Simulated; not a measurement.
# Zn2Pr2, PBE: a self-consistent calculation at fixed positions

Program: an electronic-structure code (development build), plane waves with its own PAW datasets. The cell matches entry 9008828 of the Crystallography Open Database, at 1.020 times its volume per atom.

## Input

Lengths are in Å, energies in eV and positions fractional. Keys for the starting density, mixing and convergence are left out.

```yaml
crystal:
  lattice:
    - [7.38950559, 0.0, 0.0]
    - [0.0, 3.6947528, 0.0]
    - [0.0, 0.0, 3.6947528]
  atoms:
    - { symbol: Zn, position: [0.0, 0.0, 0.0] }
    - { symbol: Zn, position: [0.5, 0.0, 0.0] }
    - { symbol: Pr, position: [0.25, 0.5, 0.5], spin: 2, spin_axis: [-0.49999, -0.86603, 0.0] }
    - { symbol: Pr, position: [0.75, 0.5, 0.5], spin: 2, spin_axis: [1.0, 1.0e-05, 0.0] }
kpoints:
  mp_grid: { grid: [3, 5, 5], shift: [0.0, 0.5, 0.5] }
magnetization:
  noncollinear: true
  spin_orbit: false
scf:
  occupations: { method: fermi_dirac }
hamiltonian:
  pseudopotentials: { kind: paw }
  xc: pbe
basis:
  ecutwfc: 420
```

## Result

- Free energy: -20508.3408 eV per cell, -5127.0852 eV per atom (its zero depends on the PAW datasets)
- Energy extrapolated to zero smearing: -20508.0764 eV per cell
- Valence electrons: 50
- k-points at the start of the run: 12
- Spin: spinor wavefunctions
- Total spin moment of the cell: about (2.7, -4.6, 0.0) μB

Electrons near each atom are the smooth valence density's integral over a sphere (radii in Å: Zn 1.40, Pr 1.40). The spheres may overlap, only waves up to 11 Å⁻¹ are summed, and the values aren't ionic charges. The spin moments are the program's own, under a smooth weight round each atom that overlaps its neighbours', so an atom can show some of a neighbour's spin and they needn't add up to the total.

| Atom | Electrons | Spin moment (x, y, z), μB |
|---|---|---|
| Zn 1 | 11.20 | 0.02, -0.04, 0.00 |
| Zn 2 | 11.20 | 0.02, -0.04, 0.00 |
| Pr 3 | 10.43 | 1.04, -1.81, 0.00 |
| Pr 4 | 10.43 | 1.05, -1.81, 0.00 |

Long-wave Fourier components of the smooth valence density, as its integral over the cell times exp(-iG·r), in electrons:

| h k l | d, Å | Re | Im |
|---|---|---|---|
| 0 0 1 | 3.695 | 4.33 | 0.00 |
| 0 1 0 | 3.695 | 4.33 | 0.00 |
| 2 0 0 | 3.695 | 4.36 | 0.00 |
| 0 1 1 | 2.613 | 24.5 | 0.00 |
| 0 1 -1 | 2.613 | 24.5 | 0.00 |
| 2 0 1 | 2.613 | 24.5 | 0.00 |
| 2 0 -1 | 2.613 | 24.5 | 0.00 |
| 2 1 0 | 2.613 | 24.5 | 0.00 |
| 2 -1 0 | 2.613 | 24.5 | 0.00 |
| 2 1 1 | 2.133 | 7.24 | 0.00 |
| 2 1 -1 | 2.133 | 7.24 | 0.00 |
| 2 -1 1 | 2.133 | 7.24 | 0.00 |
| 2 -1 -1 | 2.133 | 7.24 | 0.00 |
| 0 0 2 | 1.847 | 15.7 | 0.00 |

A later search on this cell and these settings reached a state 18 meV per atom lower, so the state above isn't the ground state. An open f shell has many self-consistent states, and a run often ends in a higher one.
